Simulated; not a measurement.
# Hf6Si6Pd4, r2SCAN: a self-consistent calculation at fixed positions

Program: an electronic-structure code (development build), plane waves with its own PAW datasets. The cell is a known structure type with other elements put in, at an estimated volume. It was generated, and needn't be a real material.

## Input

Lengths are in Å, energies in eV and positions fractional. Keys for the starting density, mixing and convergence are left out.

```yaml
crystal:
  lattice:
    - [3.931896, 0.0, 0.0]
    - [1.965948, -5.060866, 0.0]
    - [0.0, 0.0, -13.345455]
  atoms:
    - { symbol: Hf, position: [0.1337, 0.7326, 0.75] }
    - { symbol: Hf, position: [0.8663, 0.2674, 0.25] }
    - { symbol: Si, position: [0.8342, 0.3316, 0.75] }
    - { symbol: Si, position: [0.1658, 0.6684, 0.25] }
    - { symbol: Si, position: [0.109, 0.782, 0.9612] }
    - { symbol: Si, position: [0.891, 0.218, 0.4612] }
    - { symbol: Si, position: [0.891, 0.218, 0.0388] }
    - { symbol: Si, position: [0.109, 0.782, 0.5388] }
    - { symbol: Pd, position: [0.7166, 0.5668, 0.9156] }
    - { symbol: Pd, position: [0.2834, 0.4332, 0.4156] }
    - { symbol: Pd, position: [0.2834, 0.4332, 0.0844] }
    - { symbol: Pd, position: [0.7166, 0.5668, 0.5844] }
    - { symbol: Hf, position: [0.4268, 0.1464, 0.8823] }
    - { symbol: Hf, position: [0.5732, 0.8536, 0.3823] }
    - { symbol: Hf, position: [0.5732, 0.8536, 0.1177] }
    - { symbol: Hf, position: [0.4268, 0.1464, 0.6177] }
kpoints:
  mp_grid: { grid: [5, 4, 2], shift: [0.5, 0.0, 0.0] }
magnetization:
  spin_polarized: false
scf:
  occupations: { method: fermi_dirac }
  lower_state_search: "off"
hamiltonian:
  pseudopotentials: { kind: paw }
  xc: r2scan
basis:
  ecutwfc: 500
```

## Result

- Free energy: -126189.7192 eV per cell, -7886.8574 eV per atom (its zero depends on the PAW datasets)
- Energy extrapolated to zero smearing: -126189.6299 eV per cell
- Valence electrons: 252
- k-points at the start of the run: 22
- Spin: not polarised

Electrons near each atom are the smooth valence density's integral over a sphere (radii in Å: Hf 1.40, Si 1.40, Pd 1.40). The spheres may overlap, only waves up to 11 Å⁻¹ are summed, and the values aren't ionic charges.

| Atom | Electrons |
|---|---|
| Hf 1 | 23.87 |
| Hf 2 | 23.87 |
| Si 3 | 3.62 |
| Si 4 | 3.62 |
| Si 5 | 3.97 |
| Si 6 | 3.97 |
| Si 7 | 3.97 |
| Si 8 | 3.97 |
| Pd 9 | 17.81 |
| Pd 10 | 17.81 |
| Pd 11 | 17.81 |
| Pd 12 | 17.81 |
| Hf 13 | 23.92 |
| Hf 14 | 23.92 |
| Hf 15 | 23.92 |
| Hf 16 | 23.92 |

Long-wave Fourier components of the smooth valence density, as its integral over the cell times exp(-iG·r), in electrons:

| h k l | d, Å | Re | Im |
|---|---|---|---|
| 0 0 2 | 6.673 | -1.98 | 0.00 |
| 0 1 0 | 5.061 | -7.35 | 0.00 |
| 0 1 1 | 4.732 | -7.02 | 0.00 |
| 0 1 -1 | 4.732 | 7.02 | 0.00 |
| 0 1 2 | 4.032 | -12.6 | 0.00 |
| 0 1 -2 | 4.032 | -12.6 | 0.00 |
| 1 0 0 | 3.665 | -47.9 | 0.00 |
| 1 1 0 | 3.665 | -47.9 | 0.00 |
| 1 0 1 | 3.534 | 23.8 | 0.00 |
| 1 0 -1 | 3.534 | -23.8 | 0.00 |
| 1 1 1 | 3.534 | -23.8 | 0.00 |
| 1 1 -1 | 3.534 | 23.8 | 0.00 |
| 0 1 3 | 3.341 | 57.1 | 0.00 |
| 0 1 -3 | 3.341 | -57.1 | 0.00 |

This state isn't known to be the ground state.
